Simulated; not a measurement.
# CeIn5Co, r2SCAN +U: a self-consistent calculation at fixed positions

Program: an electronic-structure code (development build), plane waves with its own PAW datasets. The cell matches entry 1524640 of the Crystallography Open Database, at 1.031 times its volume per atom.

## Input

Lengths are in Å, energies in eV and positions fractional. Keys for the starting density, mixing and convergence are left out.

```yaml
crystal:
  lattice:
    - [4.6477702, 0.0, 0.0]
    - [0.0, 4.6477702, 0.0]
    - [0.0, 0.0, 7.6166458]
  atoms:
    - { symbol: Ce, position: [0.0, 0.0, 0.0], spin: 1.0 }
    - { symbol: In, position: [0.0, 0.5, 0.3103] }
    - { symbol: In, position: [0.5, 0.0, 0.3103] }
    - { symbol: In, position: [0.0, 0.5, 0.6897] }
    - { symbol: In, position: [0.5, 0.0, 0.6897] }
    - { symbol: Co, position: [0.0, 0.0, 0.5], spin: -3.0 }
    - { symbol: In, position: [0.5, 0.5, 0.0] }
kpoints:
  mp_grid: { grid: [4, 4, 3], shift: [0.5, 0.5, 0.5] }
magnetization:
  spin_polarized: true
scf:
  occupations: { method: methfessel_paxton, width: 0.0729 }
hamiltonian:
  pseudopotentials: { kind: paw }
  xc: r2scan
  hubbard:
    projectors: all-electron-ortho-atomic
    sites:
      - { species: Ce, l: f, u_eff: 4.23 }
      - { species: Co, l: d, u_eff: 3.86 }
basis:
  ecutwfc: 500
```

## Result

- Free energy: -39780.5619 eV per cell, -5682.9374 eV per atom (its zero depends on the PAW datasets)
- Energy extrapolated to zero smearing: -39780.5621 eV per cell
- Valence electrons: 94
- k-points at the start of the run: 24 (the crystal's symmetry wasn't imposed)
- Spin: collinear
- Total spin moment of the cell: about -0.8 μB

Electrons near each atom are the smooth valence density's integral over a sphere (radii in Å: Ce 1.40, In 1.40, Co 1.39). The spheres may overlap, only waves up to 11 Å⁻¹ are summed, and the values aren't ionic charges. The spin moments are the program's own, from other spheres that don't overlap.

| Atom | Electrons | Spin moment, μB |
|---|---|---|
| Ce 1 | 9.37 | 1.06 |
| In 2 | 11.53 | 0.00 |
| In 3 | 11.53 | 0.00 |
| In 4 | 11.53 | 0.00 |
| In 5 | 11.53 | 0.00 |
| Co 6 | 16.46 | -1.92 |
| In 7 | 11.50 | 0.01 |

Long-wave Fourier components of the smooth valence density, as its integral over the cell times exp(-iG·r), in electrons:

| h k l | d, Å | Re | Im |
|---|---|---|---|
| 0 0 1 | 7.617 | -11.6 | 0.00 |
| 0 1 0 | 4.648 | 12.5 | 0.00 |
| 1 0 0 | 4.648 | 12.5 | 0.00 |
| 0 1 1 | 3.967 | -16.8 | 0.00 |
| 0 1 -1 | 3.967 | -16.8 | 0.00 |
| 1 0 1 | 3.967 | -16.8 | 0.00 |
| 1 0 -1 | 3.967 | -16.8 | 0.00 |
| 0 0 2 | 3.808 | 3.13 | 0.00 |
| 1 1 0 | 3.287 | -6.17 | 0.00 |
| 1 -1 0 | 3.287 | -6.17 | 0.00 |
| 1 1 1 | 3.018 | 10.7 | 0.00 |
| 1 1 -1 | 3.018 | 10.7 | 0.00 |
| 1 -1 1 | 3.018 | 10.7 | 0.00 |
| 1 -1 -1 | 3.018 | 10.7 | 0.00 |

This state isn't known to be the ground state. An open f shell has many self-consistent states, and a run often ends in a higher one.
